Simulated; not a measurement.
# Cr2Zr2S2, PBEsol: a self-consistent calculation at fixed positions

Program: an electronic-structure code (development build), plane waves with its own PAW datasets. The cell is a known structure type with other elements put in, then strained and with its atoms displaced. It was generated, and needn't be a real material.

## Input

Lengths are in Å, energies in eV and positions fractional. Keys for the starting density, mixing and convergence are left out.

```yaml
crystal:
  lattice:
    - [3.410446, -0.033292, -0.020142]
    - [-0.033292, 3.408528, -0.013385]
    - [-0.044635, -0.029662, 7.604388]
  atoms:
    - { symbol: Cr, position: [0.97315, 0.030039, 0.016373] }
    - { symbol: Cr, position: [0.480143, 0.467242, 0.000451] }
    - { symbol: Zr, position: [0.995012, 0.560622, 0.278376] }
    - { symbol: Zr, position: [0.413674, 0.999214, 0.734374] }
    - { symbol: S, position: [0.954434, 0.504179, 0.649959] }
    - { symbol: S, position: [0.506629, 0.959517, 0.364165] }
kpoints:
  mp_grid: { grid: [5, 5, 3], shift: [0.0, 0.5, 0.5] }
magnetization:
  spin_polarized: false
scf:
  occupations: { method: fermi_dirac }
  lower_state_search: "off"
hamiltonian:
  pseudopotentials: { kind: paw }
  xc: pbesol
basis:
  ecutwfc: 420
```

## Result

- Free energy: -16726.9274 eV per cell, -2787.8212 eV per atom (its zero depends on the PAW datasets)
- Energy extrapolated to zero smearing: -16726.8285 eV per cell
- Valence electrons: 64
- k-points at the start of the run: 38
- Spin: not polarised

Electrons near each atom are the smooth valence density's integral over a sphere (radii in Å: Cr 1.40, Zr 1.40, S 1.32). The spheres may overlap, only waves up to 11 Å⁻¹ are summed, and the values aren't ionic charges.

| Atom | Electrons |
|---|---|
| Cr 1 | 13.99 |
| Cr 2 | 13.97 |
| Zr 3 | 10.69 |
| Zr 4 | 10.56 |
| S 5 | 5.68 |
| S 6 | 5.77 |

Long-wave Fourier components of the smooth valence density, as its integral over the cell times exp(-iG·r), in electrons:

| h k l | d, Å | Re | Im |
|---|---|---|---|
| 0 0 1 | 7.604 | 16.6 | -0.98 |
| 0 0 2 | 3.802 | 5.25 | -0.95 |
| 1 0 0 | 3.410 | 0.82 | -1.88 |
| 0 1 0 | 3.408 | 0.43 | -0.55 |
| 1 0 -1 | 3.125 | -3.48 | 8.29 |
| 0 1 -1 | 3.119 | -2.31 | -11.5 |
| 0 1 1 | 3.101 | 2.84 | 1.84 |
| 1 0 1 | 3.098 | 2.60 | -7.98 |
| 1 0 -2 | 2.554 | -1.20 | 5.32 |
| 0 1 -2 | 2.548 | 1.07 | -4.68 |
| 0 0 3 | 2.535 | 23.4 | -3.50 |
| 0 1 2 | 2.528 | -1.74 | -5.54 |
| 1 0 2 | 2.524 | -0.83 | -0.32 |
| 1 -1 0 | 2.434 | 4.32 | -1.96 |

This state isn't known to be the ground state.
